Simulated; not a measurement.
# K2Ge2As2, a composed functional: a self-consistent calculation at fixed positions

Program: an electronic-structure code (development build), plane waves with its own PAW datasets. The cell is a known structure type with other elements put in, then strained and with its atoms displaced. It was generated, and needn't be a real material.

## Input

Lengths are in Å, energies in eV and positions fractional. Keys for the starting density, mixing and convergence are left out.

```yaml
crystal:
  lattice:
    - [3.92353, -0.093752, 0.05399]
    - [-2.042957, 3.551364, -0.086166]
    - [0.168683, -0.213467, 12.942109]
  atoms:
    - { symbol: K, position: [0.354714, 0.653769, 0.995775] }
    - { symbol: K, position: [0.705777, 0.366153, 0.482726] }
    - { symbol: Ge, position: [0.9795, 0.996751, 0.281873] }
    - { symbol: Ge, position: [0.972286, 0.017146, 0.790942] }
    - { symbol: As, position: [0.408814, 0.719507, 0.660393] }
    - { symbol: As, position: [0.652451, 0.344138, 0.175544] }
kpoints:
  mp_grid: { grid: [5, 5, 2], shift: [0.5, 0.5, 0.0] }
magnetization:
  spin_polarized: false
scf:
  occupations: { method: fermi_dirac }
  lower_state_search: "off"
hamiltonian:
  pseudopotentials: { kind: paw }
  xc: { exchange: r2scan, correlation: pbesol }
basis:
  ecutwfc: 500
```

## Result

- Free energy: -21449.6704 eV per cell, -3574.9451 eV per atom (its zero depends on the PAW datasets)
- Energy extrapolated to zero smearing: -21449.6662 eV per cell
- Valence electrons: 76
- k-points at the start of the run: 26
- Spin: not polarised

Electrons near each atom are the smooth valence density's integral over a sphere (radii in Å: K 1.40, Ge 1.40, As 1.40). The spheres may overlap, only waves up to 11 Å⁻¹ are summed, and the values aren't ionic charges.

| Atom | Electrons |
|---|---|
| K 1 | 7.86 |
| K 2 | 7.85 |
| Ge 3 | 12.68 |
| Ge 4 | 12.57 |
| As 5 | 13.91 |
| As 6 | 14.02 |

Long-wave Fourier components of the smooth valence density, as its integral over the cell times exp(-iG·r), in electrons:

| h k l | d, Å | Re | Im |
|---|---|---|---|
| 0 0 1 | 12.933 | -0.43 | -1.54 |
| 0 0 2 | 6.467 | -21.8 | -10.1 |
| 0 0 3 | 4.311 | -1.04 | 3.09 |
| 0 1 0 | 3.500 | 5.58 | 1.10 |
| 1 -1 0 | 3.490 | 7.62 | 4.57 |
| 0 1 -1 | 3.407 | 15.9 | -5.17 |
| 1 -1 1 | 3.403 | -17.8 | 0.37 |
| 1 0 0 | 3.354 | 0.08 | 7.02 |
| 0 1 1 | 3.351 | -16.9 | 2.32 |
| 1 -1 -1 | 3.337 | 21.8 | 0.66 |
| 1 0 1 | 3.252 | 13.7 | -4.52 |
| 1 0 -1 | 3.242 | -12.2 | -0.04 |
| 0 0 4 | 3.233 | 12.3 | 5.22 |
| 1 -1 2 | 3.122 | -17.9 | 13.3 |

This state isn't known to be the ground state.
